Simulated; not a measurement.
# H3Se2Ru2La2, HSE06: a self-consistent calculation at fixed positions

Program: an electronic-structure code (development build), plane waves with its own PAW datasets. The cell is a known structure type with other elements put in, at an estimated volume. It was generated, and needn't be a real material.

## Input

Lengths are in Å, energies in eV and positions fractional. Keys for the starting density, mixing and convergence are left out.

```yaml
crystal:
  lattice:
    - [0.0, 4.037194, 0.0]
    - [4.037254, 0.0, 0.0]
    - [2.018627, 2.018597, -9.136076]
  atoms:
    - { symbol: H, position: [0.25, 0.75, 0.5] }
    - { symbol: H, position: [0.75, 0.25, 0.5] }
    - { symbol: H, position: [0.5, 0.5, 0.0] }
    - { symbol: Se, position: [0.09533, 0.09533, 0.80934] }
    - { symbol: Se, position: [0.90467, 0.90467, 0.19066] }
    - { symbol: Ru, position: [0.0, 0.5, 0.0] }
    - { symbol: Ru, position: [0.5, 0.0, 0.0] }
    - { symbol: La, position: [0.6837, 0.6837, 0.6326] }
    - { symbol: La, position: [0.3163, 0.3163, 0.3674] }
kpoints:
  mp_grid: { grid: [3, 3, 1], shift: [0, 0, 0] }
magnetization:
  spin_polarized: false
scf:
  occupations: { method: fermi_dirac }
hamiltonian:
  pseudopotentials: { kind: paw }
  xc: hse06
basis:
  ecutwfc: 420
```

## Result

The hybrid ran on the mesh above. Its free energy and density were then corrected to a 5×5×2 mesh, by adding the change that a PBE run showed between the two meshes.

- Free energy: -35263.2133 eV per cell, -3918.1348 eV per atom (its zero depends on the PAW datasets)
- Valence electrons: 89
- k-points at the start of the run: 5
- Spin: not polarised

Electrons near each atom are the smooth valence density's integral over a sphere (radii in Å: H 0.66, Se 1.40, Ru 1.40, La 1.40). The spheres may overlap, only waves up to 11 Å⁻¹ are summed, and the values aren't ionic charges.

| Atom | Electrons |
|---|---|
| H 1 | 0.70 |
| H 2 | 0.70 |
| H 3 | 0.62 |
| Se 4 | 15.08 |
| Se 5 | 15.08 |
| Ru 6 | 15.12 |
| Ru 7 | 15.12 |
| La 8 | 8.17 |
| La 9 | 8.17 |

Long-wave Fourier components of the smooth valence density, as its integral over the cell times exp(-iG·r), in electrons:

| h k l | d, Å | Re | Im |
|---|---|---|---|
| 0 0 1 | 9.136 | 27.4 | 0.00 |
| 0 0 2 | 4.568 | 7.25 | 0.00 |
| 0 1 0 | 3.942 | 15.2 | 0.00 |
| 0 1 1 | 3.942 | 15.2 | 0.00 |
| 1 0 0 | 3.942 | 15.2 | 0.00 |
| 1 0 1 | 3.942 | 15.2 | 0.00 |
| 0 1 2 | 3.365 | 2.89 | 0.00 |
| 0 1 -1 | 3.365 | 2.90 | 0.00 |
| 1 0 2 | 3.365 | 2.89 | 0.00 |
| 1 0 -1 | 3.365 | 2.90 | 0.00 |
| 0 0 3 | 3.045 | 5.59 | 0.00 |
| 1 1 1 | 2.855 | 8.86 | 0.00 |
| 1 -1 0 | 2.855 | 8.87 | 0.00 |
| 1 1 0 | 2.725 | -12.7 | 0.00 |

This state isn't known to be the ground state.
